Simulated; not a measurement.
# Ge4N4O2, r2SCAN: a self-consistent calculation at fixed positions

Program: an electronic-structure code (development build), plane waves with its own PAW datasets. The cell is disordered. It was generated, and needn't be a real material. It carries a charge of -1 e.

## Input

Lengths are in Å, energies in eV and positions fractional. Keys for the starting density, mixing and convergence are left out.

```yaml
crystal:
  lattice:
    - [4.860755, 0.620258, -0.814096]
    - [-0.439108, 6.146381, -0.670326]
    - [-0.489161, 0.158652, 5.110223]
  atoms:
    - { symbol: Ge, position: [0.711716, 0.587513, 0.131325] }
    - { symbol: Ge, position: [0.956322, 0.951818, 0.560527] }
    - { symbol: Ge, position: [0.185323, 0.82733, 0.106112] }
    - { symbol: Ge, position: [0.352281, 0.55656, 0.56916] }
    - { symbol: "N", position: [0.629205, 0.003291, 0.098093] }
    - { symbol: "N", position: [0.908633, 0.276565, 0.876057] }
    - { symbol: "N", position: [0.87499, 0.569267, 0.659625] }
    - { symbol: "N", position: [0.128829, 0.217562, 0.289127] }
    - { symbol: O, position: [0.649489, 0.272782, 0.384871] }
    - { symbol: O, position: [0.456566, 0.044175, 0.56001] }
kpoints:
  mp_grid: { grid: [4, 3, 4], shift: [0.0, 0.5, 0.5] }
magnetization:
  spin_polarized: false
scf:
  occupations: { method: fermi_dirac }
  lower_state_search: "off"
hamiltonian:
  pseudopotentials: { kind: paw }
  xc: r2scan
total_charge: -1
basis:
  ecutwfc: 500
```

## Result

- Free energy: -19856.1112 eV per cell, -1985.6111 eV per atom (its zero depends on the PAW datasets)
- Energy extrapolated to zero smearing: -19855.9981 eV per cell
- Valence electrons: 89
- k-points at the start of the run: 24
- Spin: not polarised

Electrons near each atom are the smooth valence density's integral over a sphere (radii in Å: Ge 1.40, N 1.02, O 0.95). The spheres may overlap, only waves up to 11 Å⁻¹ are summed, and the values aren't ionic charges.

| Atom | Electrons |
|---|---|
| Ge 1 | 12.49 |
| Ge 2 | 12.46 |
| Ge 3 | 12.52 |
| Ge 4 | 12.44 |
| N 5 | 4.26 |
| N 6 | 4.24 |
| N 7 | 4.38 |
| N 8 | 4.25 |
| O 9 | 5.33 |
| O 10 | 5.36 |

Long-wave Fourier components of the smooth valence density, as the integral over the cell of the density times exp(-iG·r), in electrons:

| h k l | d, Å | Re | Im |
|---|---|---|---|
| 0 1 0 | 6.173 | 0.62 | 11.4 |
| 0 0 1 | 4.963 | -10.1 | -8.14 |
| 1 0 0 | 4.799 | 4.33 | 2.62 |
| 1 0 -1 | 3.979 | 0.10 | 1.60 |
| 0 1 -1 | 3.974 | -4.29 | 8.16 |
| 1 1 0 | 3.897 | 18.0 | -2.22 |
| 0 1 1 | 3.770 | 0.02 | 6.12 |
| 1 -1 0 | 3.689 | 3.38 | -7.98 |
| 1 1 -1 | 3.491 | 1.37 | -17.7 |
| 1 -1 -1 | 3.215 | 1.38 | -9.58 |
| 1 0 1 | 3.087 | 4.50 | 8.53 |
| 0 2 0 | 3.087 | 13.0 | -5.54 |
| 1 1 1 | 2.764 | -14.2 | -16.2 |
| 1 -1 1 | 2.758 | -18.6 | -8.70 |

This state isn't known to be the ground state.
